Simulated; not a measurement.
# Er6Si6, a composed functional: a self-consistent calculation at fixed positions

Program: an electronic-structure code (development build), plane waves with its own PAW datasets. The cell is a slab in vacuum. It was generated, and needn't be a real material.

## Input

Lengths are in Å, energies in eV and positions fractional. Keys for the starting density, mixing and convergence are left out.

```yaml
crystal:
  lattice:
    - [3.846268, 0.0, 0.0]
    - [0.003091, 4.143224, 0.0]
    - [0.0, 0.0, 27.098438]
  atoms:
    - { symbol: Er, position: [0.77204, 0.509882, 0.136214] }
    - { symbol: Er, position: [0.757595, 0.008949, 0.329766] }
    - { symbol: Er, position: [0.784324, 0.526596, 0.522827] }
    - { symbol: Er, position: [0.234677, 0.982852, 0.054926] }
    - { symbol: Er, position: [0.268583, 0.494268, 0.24691] }
    - { symbol: Er, position: [0.27886, 0.038428, 0.438269] }
    - { symbol: Si, position: [0.731319, 0.519277, 0.026387] }
    - { symbol: Si, position: [0.779347, 0.021454, 0.217601] }
    - { symbol: Si, position: [0.794167, 0.515121, 0.412242] }
    - { symbol: Si, position: [0.24778, 0.000669, 0.168027] }
    - { symbol: Si, position: [0.297931, 0.516324, 0.360932] }
    - { symbol: Si, position: [0.300381, 0.028763, 0.555096] }
kpoints:
  mp_grid: { grid: [5, 4, 1], shift: [0.5, 0.0, 0.0] }
magnetization:
  spin_polarized: false
scf:
  occupations: { method: fermi_dirac }
  lower_state_search: standard
hamiltonian:
  pseudopotentials: { kind: paw }
  xc: { exchange: r2scan, correlation: pbesol }
basis:
  ecutwfc: 500
```

## Result

- Free energy: -76500.9161 eV per cell, -6375.0763 eV per atom (its zero depends on the PAW datasets)
- Energy extrapolated to zero smearing: -76499.8003 eV per cell
- Valence electrons: 156
- k-points at the start of the run: 11
- Spin: not polarised

Electrons near each atom are the smooth valence density's integral over a sphere (radii in Å: Er 1.40, Si 1.40). The spheres may overlap, only waves up to 11 Å⁻¹ are summed, and the values aren't ionic charges.

| Atom | Electrons |
|---|---|
| Er 1 | 20.03 |
| Er 2 | 20.04 |
| Er 3 | 19.92 |
| Er 4 | 19.94 |
| Er 5 | 20.05 |
| Er 6 | 20.05 |
| Si 7 | 3.12 |
| Si 8 | 3.68 |
| Si 9 | 3.66 |
| Si 10 | 3.69 |
| Si 11 | 3.66 |
| Si 12 | 3.05 |

Long-wave Fourier components of the smooth valence density, as its integral over the cell times exp(-iG·r), in electrons:

| h k l | d, Å | Re | Im |
|---|---|---|---|
| 0 0 1 | 27.098 | -20.0 | -81.7 |
| 0 0 2 | 13.549 | 18.5 | -9.95 |
| 0 0 3 | 9.033 | -15.3 | -18.3 |
| 0 0 4 | 6.775 | 12.0 | -19.8 |
| 0 0 5 | 5.420 | -17.9 | -7.19 |
| 0 0 6 | 4.516 | -1.35 | -8.54 |
| 0 1 0 | 4.143 | -0.39 | 0.06 |
| 0 1 1 | 4.096 | -3.87 | 4.63 |
| 0 1 -1 | 4.096 | -0.17 | 3.67 |
| 0 1 2 | 3.962 | 21.1 | 32.8 |
| 0 1 -2 | 3.962 | 9.13 | -27.9 |
| 0 0 7 | 3.871 | 1.82 | 1.58 |
| 1 0 0 | 3.846 | 2.79 | -0.01 |
| 1 0 1 | 3.808 | -0.70 | -11.0 |

This state isn't known to be the ground state.
